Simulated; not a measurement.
# S8Hg4Cd2Ge2, r2SCAN: a self-consistent calculation at fixed positions

Program: an electronic-structure code (development build), plane waves with its own PAW datasets. The cell is a known structure type with other elements put in, at an estimated volume. It was generated, and needn't be a real material.

## Input

Lengths are in Å, energies in eV and positions fractional. Keys for the starting density, mixing and convergence are left out.

```yaml
crystal:
  lattice:
    - [8.237389, 0.0, 0.0]
    - [0.0, 7.019772, 0.0]
    - [0.0, 0.0, 6.745621]
  atoms:
    - { symbol: S, position: [0.226, 0.344, 0.359] }
    - { symbol: S, position: [0.274, 0.656, 0.859] }
    - { symbol: S, position: [0.774, 0.344, 0.359] }
    - { symbol: S, position: [0.726, 0.656, 0.859] }
    - { symbol: S, position: [0.0, 0.199, 0.838] }
    - { symbol: S, position: [0.5, 0.801, 0.338] }
    - { symbol: Hg, position: [0.252, 0.324, 0.0] }
    - { symbol: Hg, position: [0.248, 0.676, 0.5] }
    - { symbol: Hg, position: [0.748, 0.324, 0.0] }
    - { symbol: Hg, position: [0.752, 0.676, 0.5] }
    - { symbol: S, position: [0.0, 0.851, 0.394] }
    - { symbol: S, position: [0.5, 0.149, 0.894] }
    - { symbol: Cd, position: [0.0, 0.848, 0.995] }
    - { symbol: Cd, position: [0.5, 0.152, 0.495] }
    - { symbol: Ge, position: [0.0, 0.179, 0.49] }
    - { symbol: Ge, position: [0.5, 0.821, 0.99] }
kpoints:
  mp_grid: { grid: [3, 3, 3], shift: [0.0, 0.5, 0.5] }
magnetization:
  spin_polarized: false
scf:
  occupations: { method: gaussian, width: 0.0358 }
  lower_state_search: "off"
hamiltonian:
  pseudopotentials: { kind: paw }
  xc: r2scan
basis:
  ecutwfc: 500
```

## Result

- Free energy: -87701.5769 eV per cell, -5481.3486 eV per atom (its zero depends on the PAW datasets)
- Energy extrapolated to zero smearing: -87701.5769 eV per cell
- Valence electrons: 196
- k-points at the start of the run: 8
- Spin: not polarised

Electrons near each atom are the smooth valence density's integral over a sphere (radii in Å: S 1.32, Hg 1.40, Cd 1.40, Ge 1.40). The spheres may overlap, only waves up to 11 Å⁻¹ are summed, and the values aren't ionic charges.

| Atom | Electrons |
|---|---|
| S 1 | 5.41 |
| S 2 | 5.41 |
| S 3 | 5.41 |
| S 4 | 5.41 |
| S 5 | 5.41 |
| S 6 | 5.41 |
| Hg 7 | 18.69 |
| Hg 8 | 18.69 |
| Hg 9 | 18.69 |
| Hg 10 | 18.69 |
| S 11 | 5.40 |
| S 12 | 5.40 |
| Cd 13 | 18.52 |
| Cd 14 | 18.52 |
| Ge 15 | 13.01 |
| Ge 16 | 13.01 |

Long-wave Fourier components of the smooth valence density, as its integral over the cell times exp(-iG·r), in electrons:

| h k l | d, Å | Re | Im |
|---|---|---|---|
| 0 1 0 | 7.020 | -2.51 | 0.00 |
| 1 1 0 | 5.343 | 0.00 | 3.50 |
| 1 -1 0 | 5.343 | 0.00 | -3.50 |
| 1 0 1 | 5.219 | 5.35 | -0.43 |
| 1 0 -1 | 5.219 | 5.35 | 0.43 |
| 0 1 1 | 4.864 | -2.04 | -10.8 |
| 0 1 -1 | 4.864 | 2.04 | -10.8 |
| 1 1 1 | 4.188 | 7.55 | 0.24 |
| 1 1 -1 | 4.188 | 7.55 | -0.24 |
| 1 -1 1 | 4.188 | 7.55 | 0.24 |
| 1 -1 -1 | 4.188 | 7.55 | -0.24 |
| 2 0 0 | 4.119 | -6.46 | 0.00 |
| 2 1 0 | 3.552 | 64.7 | 0.00 |
| 2 -1 0 | 3.552 | 64.7 | 0.00 |

This state isn't known to be the ground state.
